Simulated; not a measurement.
# CMg, BLYP: a self-consistent calculation at fixed positions

Program: an electronic-structure code (development build), plane waves with its own PAW datasets. The cell is a known structure type with other elements put in, then strained and with its atoms displaced. It was generated, and needn't be a real material.

## Input

Lengths are in Å, energies in eV and positions fractional. Keys for the starting density, mixing and convergence are left out.

```yaml
crystal:
  lattice:
    - [3.440884, -0.023581, 0.026543]
    - [-0.023581, 3.352822, -0.027249]
    - [0.026543, -0.027249, 3.508334]
  atoms:
    - { symbol: C, position: [0.969974, 0.962025, 0.980798] }
    - { symbol: Mg, position: [0.377624, 0.502056, 0.580587] }
kpoints:
  mp_grid: { grid: [5, 5, 5], shift: [0.0, 0.0, 0.0] }
magnetization:
  spin_polarized: false
scf:
  occupations: { method: fermi_dirac, width: 0.0846 }
  lower_state_search: "off"
hamiltonian:
  pseudopotentials: { kind: paw }
  xc: blyp
basis:
  ecutwfc: 420
```

## Result

- Free energy: -2174.7384 eV per cell, -1087.3692 eV per atom (its zero depends on the PAW datasets)
- Energy extrapolated to zero smearing: -2174.7241 eV per cell
- Valence electrons: 14
- k-points at the start of the run: 63
- Spin: not polarised

Electrons near each atom are the smooth valence density's integral over a sphere (radii in Å: C 1.06, Mg 1.40). The spheres may overlap, only waves up to 11 Å⁻¹ are summed, and the values aren't ionic charges.

| Atom | Electrons |
|---|---|
| C 1 | 3.13 |
| Mg 2 | 8.64 |

Long-wave Fourier components of the smooth valence density, as its integral over the cell times exp(-iG·r), in electrons:

| h k l | d, Å | Re | Im |
|---|---|---|---|
| 0 0 1 | 3.508 | -3.84 | 4.00 |
| 1 0 0 | 3.440 | -2.70 | -4.70 |
| 0 1 0 | 3.352 | -4.82 | 0.73 |
| 1 0 1 | 2.475 | 7.85 | 2.19 |
| 0 1 -1 | 2.443 | 7.27 | 3.24 |
| 1 0 -1 | 2.438 | 3.41 | 6.26 |
| 1 -1 0 | 2.418 | 6.10 | 4.43 |
| 0 1 1 | 2.405 | 6.97 | -2.63 |
| 1 1 0 | 2.385 | 6.02 | 5.00 |
| 1 -1 1 | 2.011 | -4.54 | -1.51 |
| 1 1 -1 | 1.973 | -0.81 | -5.18 |
| 1 1 1 | 1.971 | -4.72 | -0.90 |
| 1 -1 -1 | 1.970 | -0.67 | -5.68 |
| 0 0 2 | 1.754 | 3.47 | -4.31 |

This state isn't known to be the ground state.
